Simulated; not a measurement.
# OsRh, PBE with spin-orbit coupling: a self-consistent calculation at fixed positions

Program: an electronic-structure code (development build), plane waves with its own PAW datasets. The cell is a known structure type with other elements put in, then strained and with its atoms displaced. It was generated, and needn't be a real material.

## Input

Lengths are in Å, energies in eV and positions fractional. Keys for the starting density, mixing and convergence are left out.

```yaml
crystal:
  lattice:
    - [2.96014, 0.005858, 0.052778]
    - [0.005858, 2.998452, 0.012018]
    - [0.052778, 0.012018, 2.857616]
  atoms:
    - { symbol: Os, position: [0.487876, 0.516121, 0.477679] }
    - { symbol: Rh, position: [0.984856, 0.985487, 0.981291] }
kpoints:
  mp_grid: { grid: [6, 6, 6], shift: [0.0, 0.0, 0.5] }
magnetization:
  noncollinear: true
  spin_orbit: true
scf:
  occupations: { method: cold, width: 0.0161 }
hamiltonian:
  pseudopotentials: { kind: paw_fr }
  xc: pbe
basis:
  ecutwfc: 420
```

## Result

- Free energy: -17816.6363 eV per cell, -8908.3182 eV per atom (its zero depends on the PAW datasets)
- Energy extrapolated to zero smearing: -17816.6363 eV per cell
- Valence electrons: 33
- k-points at the start of the run: 108
- Spin: spinor wavefunctions, with every site's spin moment under 0.01 μB

Electrons near each atom are the smooth valence density's integral over a sphere (radii in Å: Os 1.40, Rh 1.40). The spheres may overlap, only waves up to 11 Å⁻¹ are summed, and the values aren't ionic charges.

| Atom | Electrons |
|---|---|
| Os 1 | 15.32 |
| Rh 2 | 17.06 |

Long-wave Fourier components of the smooth valence density, as its integral over the cell times exp(-iG·r), in electrons:

| h k l | d, Å | Re | Im |
|---|---|---|---|
| 0 1 0 | 2.998 | 1.64 | 1.91 |
| 1 0 0 | 2.959 | 1.62 | 0.33 |
| 0 0 1 | 2.856 | 1.69 | 0.00 |
| 1 1 0 | 2.110 | 12.7 | 1.19 |
| 1 -1 0 | 2.102 | 12.6 | 1.01 |
| 1 0 1 | 2.093 | 12.3 | 2.69 |
| 0 1 1 | 2.076 | 12.3 | 1.67 |
| 0 1 -1 | 2.060 | 12.1 | -1.46 |
| 1 0 -1 | 2.019 | 11.9 | -0.48 |
| 1 1 1 | 1.723 | 1.18 | 1.10 |
| 1 -1 1 | 1.710 | 1.53 | -0.53 |
| 1 -1 -1 | 1.677 | 1.32 | -0.67 |
| 1 1 -1 | 1.672 | 1.38 | 0.90 |
| 0 2 0 | 1.499 | 6.22 | 0.18 |

This state isn't known to be the ground state.
